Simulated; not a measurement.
# Cl3CsPb, PBE: a self-consistent calculation at fixed positions

Program: an electronic-structure code (development build), plane waves with its own PAW datasets. The cell is strained, with displaced atoms. It was generated, and needn't be a real material.

## Input

Lengths are in Å, energies in eV and positions fractional. Keys for the starting density, mixing and convergence are left out.

```yaml
crystal:
  lattice:
    - [5.649757, 0.09068, 0.08036]
    - [0.09068, 5.626432, -0.055276]
    - [0.08036, -0.055276, 5.591526]
  atoms:
    - { symbol: Cl, position: [0.999526, 0.501109, 0.500868] }
    - { symbol: Cl, position: [0.493081, 0.940828, 0.494577] }
    - { symbol: Cl, position: [0.509536, 0.473984, 0.003682] }
    - { symbol: Cs, position: [0.025228, 0.008786, 0.96505] }
    - { symbol: Pb, position: [0.554837, 0.562293, 0.458249] }
kpoints:
  mp_grid: { grid: [3, 3, 3], shift: [0.5, 0.0, 0.5] }
magnetization:
  spin_polarized: false
scf:
  occupations: { method: fermi_dirac, width: 0.1299 }
  lower_state_search: "off"
hamiltonian:
  pseudopotentials: { kind: paw }
  xc: pbe
basis:
  ecutwfc: 420
```

## Result

- Free energy: -20821.3729 eV per cell, -4164.2746 eV per atom (its zero depends on the PAW datasets)
- Energy extrapolated to zero smearing: -20821.3728 eV per cell
- Valence electrons: 44
- k-points at the start of the run: 14
- Spin: not polarised

Electrons near each atom are the smooth valence density's integral over a sphere (radii in Å: Cl 1.28, Cs 1.40, Pb 1.40). The spheres may overlap, only waves up to 11 Å⁻¹ are summed, and the values aren't ionic charges.

| Atom | Electrons |
|---|---|
| Cl 1 | 6.24 |
| Cl 2 | 6.44 |
| Cl 3 | 6.23 |
| Cs 4 | 6.67 |
| Pb 5 | 12.26 |

Long-wave Fourier components of the smooth valence density, as its integral over the cell times exp(-iG·r), in electrons:

| h k l | d, Å | Re | Im |
|---|---|---|---|
| 1 0 0 | 5.646 | -10.3 | 2.91 |
| 0 1 0 | 5.623 | -10.5 | 5.06 |
| 0 0 1 | 5.589 | -10.6 | -1.83 |
| 1 1 0 | 4.051 | 7.29 | -8.76 |
| 1 0 1 | 4.031 | 9.23 | 0.30 |
| 0 1 -1 | 4.005 | 7.60 | -9.47 |
| 0 1 1 | 3.924 | 9.41 | -3.02 |
| 1 -1 0 | 3.921 | 9.20 | 0.33 |
| 1 0 -1 | 3.915 | 7.13 | -6.82 |
| 1 1 1 | 3.289 | 7.84 | 5.70 |
| 1 1 -1 | 3.270 | 10.3 | 7.29 |
| 1 -1 1 | 3.263 | 7.33 | -4.09 |
| 1 -1 -1 | 3.159 | 6.53 | -1.38 |
| 2 0 0 | 2.823 | 17.6 | -5.35 |

This state isn't known to be the ground state.
